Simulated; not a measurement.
# YAg2, r2SCAN: a self-consistent calculation at fixed positions

Program: an electronic-structure code (development build), plane waves with its own PAW datasets. The cell is a known structure type with other elements put in, at an estimated volume. It was generated, and needn't be a real material.

## Input

Lengths are in Å, energies in eV and positions fractional. Keys for the starting density, mixing and convergence are left out.

```yaml
crystal:
  lattice:
    - [0.0, 3.697473, 0.0]
    - [3.697473, 0.0, 0.0]
    - [1.848737, 1.848737, -4.616297]
  atoms:
    - { symbol: "Y", position: [0.0, 0.0, 0.0] }
    - { symbol: Ag, position: [0.333, 0.333, 0.334] }
    - { symbol: Ag, position: [0.667, 0.667, 0.666] }
kpoints:
  mp_grid: { grid: [5, 5, 4], shift: [0.5, 0.5, 0.0] }
magnetization:
  spin_polarized: false
scf:
  occupations: { method: fermi_dirac }
  lower_state_search: "off"
hamiltonian:
  pseudopotentials: { kind: paw }
  xc: r2scan
basis:
  ecutwfc: 500
```

## Result

- Free energy: -19068.5419 eV per cell, -6356.1806 eV per atom (its zero depends on the PAW datasets)
- Energy extrapolated to zero smearing: -19068.5166 eV per cell
- Valence electrons: 49
- k-points at the start of the run: 33
- Spin: not polarised

Electrons near each atom are the smooth valence density's integral over a sphere (radii in Å: Y 1.40, Ag 1.40). The spheres may overlap, only waves up to 11 Å⁻¹ are summed, and the values aren't ionic charges.

| Atom | Electrons |
|---|---|
| Y 1 | 8.85 |
| Ag 2 | 18.14 |
| Ag 3 | 18.14 |

Long-wave Fourier components of the smooth valence density, as its integral over the cell times exp(-iG·r), in electrons:

| h k l | d, Å | Re | Im |
|---|---|---|---|
| 0 0 1 | 4.616 | -8.29 | 0.00 |
| 0 1 1 | 3.432 | -7.81 | 0.00 |
| 0 1 0 | 3.432 | -7.81 | 0.00 |
| 1 0 0 | 3.432 | -7.81 | 0.00 |
| 1 0 1 | 3.432 | -7.81 | 0.00 |
| 1 -1 0 | 2.615 | 26.9 | 0.00 |
| 1 1 1 | 2.615 | 26.9 | 0.00 |
| 0 1 2 | 2.365 | 24.2 | 0.00 |
| 0 1 -1 | 2.365 | 24.2 | 0.00 |
| 1 0 2 | 2.365 | 24.2 | 0.00 |
| 1 0 -1 | 2.365 | 24.2 | 0.00 |
| 0 0 2 | 2.308 | -6.16 | 0.00 |
| 1 -1 -1 | 2.275 | -6.16 | 0.00 |
| 1 1 0 | 2.275 | -6.15 | 0.00 |

This state isn't known to be the ground state.
